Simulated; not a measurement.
# Ge2W, PBE with spin-orbit coupling: a self-consistent calculation at fixed positions

Program: an electronic-structure code (development build), plane waves with its own PAW datasets. The cell is a known structure type with other elements put in, at an estimated volume. It was generated, and needn't be a real material.

## Input

Lengths are in Å, energies in eV and positions fractional. Keys for the starting density, mixing and convergence are left out.

```yaml
crystal:
  lattice:
    - [0.0, 3.34089723, 0.0]
    - [3.34089723, 0.0, 0.0]
    - [1.67044912, 1.67044912, -4.06977687]
  atoms:
    - { symbol: Ge, position: [0.3347, 0.3347, 0.3306] }
    - { symbol: Ge, position: [0.6653, 0.6653, 0.6694] }
    - { symbol: W, position: [0.0, 0.0, 0.0], spin: 1, spin_axis: [0.35498, 0.35498, -0.86486] }
kpoints:
  mp_grid: { grid: [6, 6, 5], shift: [0.0, 0.0, 0.5] }
magnetization:
  noncollinear: true
  spin_orbit: true
scf:
  occupations: { method: gaussian, width: 0.2977 }
hamiltonian:
  pseudopotentials: { kind: paw_fr }
  xc: pbe
basis:
  ecutwfc: 420
```

## Result

- Free energy: -18999.3714 eV per cell, -6333.1238 eV per atom (its zero depends on the PAW datasets)
- Energy extrapolated to zero smearing: -18999.3525 eV per cell
- Valence electrons: 42
- k-points at the start of the run: 55
- Spin: spinor wavefunctions, with every site's spin moment under 0.01 μB

Electrons near each atom are the smooth valence density's integral over a sphere (radii in Å: Ge 1.40, W 1.40). The spheres may overlap, only waves up to 11 Å⁻¹ are summed, and the values aren't ionic charges.

| Atom | Electrons |
|---|---|
| Ge 1 | 13.30 |
| Ge 2 | 13.30 |
| W 3 | 12.54 |

Long-wave Fourier components of the smooth valence density, as its integral over the cell times exp(-iG·r), in electrons:

| h k l | d, Å | Re | Im |
|---|---|---|---|
| 0 0 1 | 4.070 | -1.16 | 0.00 |
| 0 1 1 | 3.091 | -2.37 | 0.00 |
| 1 0 1 | 3.091 | -2.37 | 0.00 |
| 0 1 0 | 3.091 | -2.37 | 0.00 |
| 1 0 0 | 3.091 | -2.37 | 0.00 |
| 1 -1 0 | 2.362 | 21.8 | 0.00 |
| 1 1 1 | 2.362 | 21.8 | 0.00 |
| 0 1 2 | 2.106 | 19.4 | 0.00 |
| 1 0 2 | 2.106 | 19.4 | 0.00 |
| 0 1 -1 | 2.106 | 19.4 | 0.00 |
| 1 0 -1 | 2.106 | 19.4 | 0.00 |
| 1 1 2 | 2.043 | -3.16 | 0.00 |
| 1 -1 1 | 2.043 | -3.16 | 0.00 |
| 1 -1 -1 | 2.043 | -3.16 | 0.00 |

This state isn't known to be the ground state.
